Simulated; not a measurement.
# Bi8Sc4, r2SCAN: a self-consistent calculation at fixed positions

Program: an electronic-structure code (development build), plane waves with its own PAW datasets. The cell is disordered. It was generated, and needn't be a real material.

## Input

Lengths are in Å, energies in eV and positions fractional. Keys for the starting density, mixing and convergence are left out.

```yaml
crystal:
  lattice:
    - [7.703526, 0.957896, 0.420458]
    - [-0.020141, 5.326788, 0.090258]
    - [-0.37543, 2.11463, 7.075327]
  atoms:
    - { symbol: Bi, position: [0.640764, 0.829592, 0.564223] }
    - { symbol: Bi, position: [0.983727, 0.946291, 0.591661] }
    - { symbol: Bi, position: [0.248937, 0.57842, 0.802557] }
    - { symbol: Bi, position: [0.362741, 0.100353, 0.715308] }
    - { symbol: Bi, position: [0.13121, 0.97604, 0.059394] }
    - { symbol: Bi, position: [0.552821, 0.061421, 0.13331] }
    - { symbol: Bi, position: [0.900523, 0.60028, 0.158389] }
    - { symbol: Bi, position: [0.244645, 0.361561, 0.196198] }
    - { symbol: Sc, position: [0.574344, 0.627362, 0.967019] }
    - { symbol: Sc, position: [0.905503, 0.400056, 0.797077] }
    - { symbol: Sc, position: [0.68409, 0.357516, 0.47151] }
    - { symbol: Sc, position: [0.333247, 0.710508, 0.403464] }
kpoints:
  mp_grid: { grid: [3, 4, 3], shift: [0.0, 0.0, 0.0] }
magnetization:
  spin_polarized: false
scf:
  occupations: { method: fermi_dirac }
  lower_state_search: "off"
hamiltonian:
  pseudopotentials: { kind: paw }
  xc: r2scan
basis:
  ecutwfc: 500
```

## Result

- Free energy: -107845.2226 eV per cell, -8987.1019 eV per atom (its zero depends on the PAW datasets)
- Energy extrapolated to zero smearing: -107845.0804 eV per cell
- Valence electrons: 164
- k-points at the start of the run: 19
- Spin: not polarised

Electrons near each atom are the smooth valence density's integral over a sphere (radii in Å: Bi 1.40, Sc 1.40). The spheres may overlap, only waves up to 11 Å⁻¹ are summed, and the values aren't ionic charges.

| Atom | Electrons |
|---|---|
| Bi 1 | 13.30 |
| Bi 2 | 13.08 |
| Bi 3 | 13.28 |
| Bi 4 | 13.11 |
| Bi 5 | 13.17 |
| Bi 6 | 13.08 |
| Bi 7 | 13.14 |
| Bi 8 | 13.19 |
| Sc 9 | 9.68 |
| Sc 10 | 9.58 |
| Sc 11 | 9.68 |
| Sc 12 | 9.67 |

Long-wave Fourier components of the smooth valence density, as its integral over the cell times exp(-iG·r), in electrons:

| h k l | d, Å | Re | Im |
|---|---|---|---|
| 1 0 0 | 7.718 | -5.59 | -12.3 |
| 0 0 1 | 7.048 | 5.62 | 3.55 |
| 1 0 1 | 5.205 | 7.21 | -11.8 |
| 1 0 -1 | 5.204 | 4.02 | -14.8 |
| 0 1 0 | 5.045 | 0.38 | 10.9 |
| 0 1 1 | 4.849 | -12.7 | -0.84 |
| 1 1 0 | 4.464 | -10.0 | -3.10 |
| 1 1 1 | 4.327 | -5.39 | 3.96 |
| 1 -1 0 | 4.017 | -1.42 | -4.73 |
| 1 -1 -1 | 3.916 | 3.99 | -8.31 |
| 2 0 0 | 3.859 | -4.84 | -3.31 |
| 0 1 -1 | 3.620 | -6.34 | -7.94 |
| 0 0 2 | 3.524 | -0.87 | -27.0 |
| 0 1 2 | 3.409 | 12.3 | -13.3 |

This state isn't known to be the ground state.
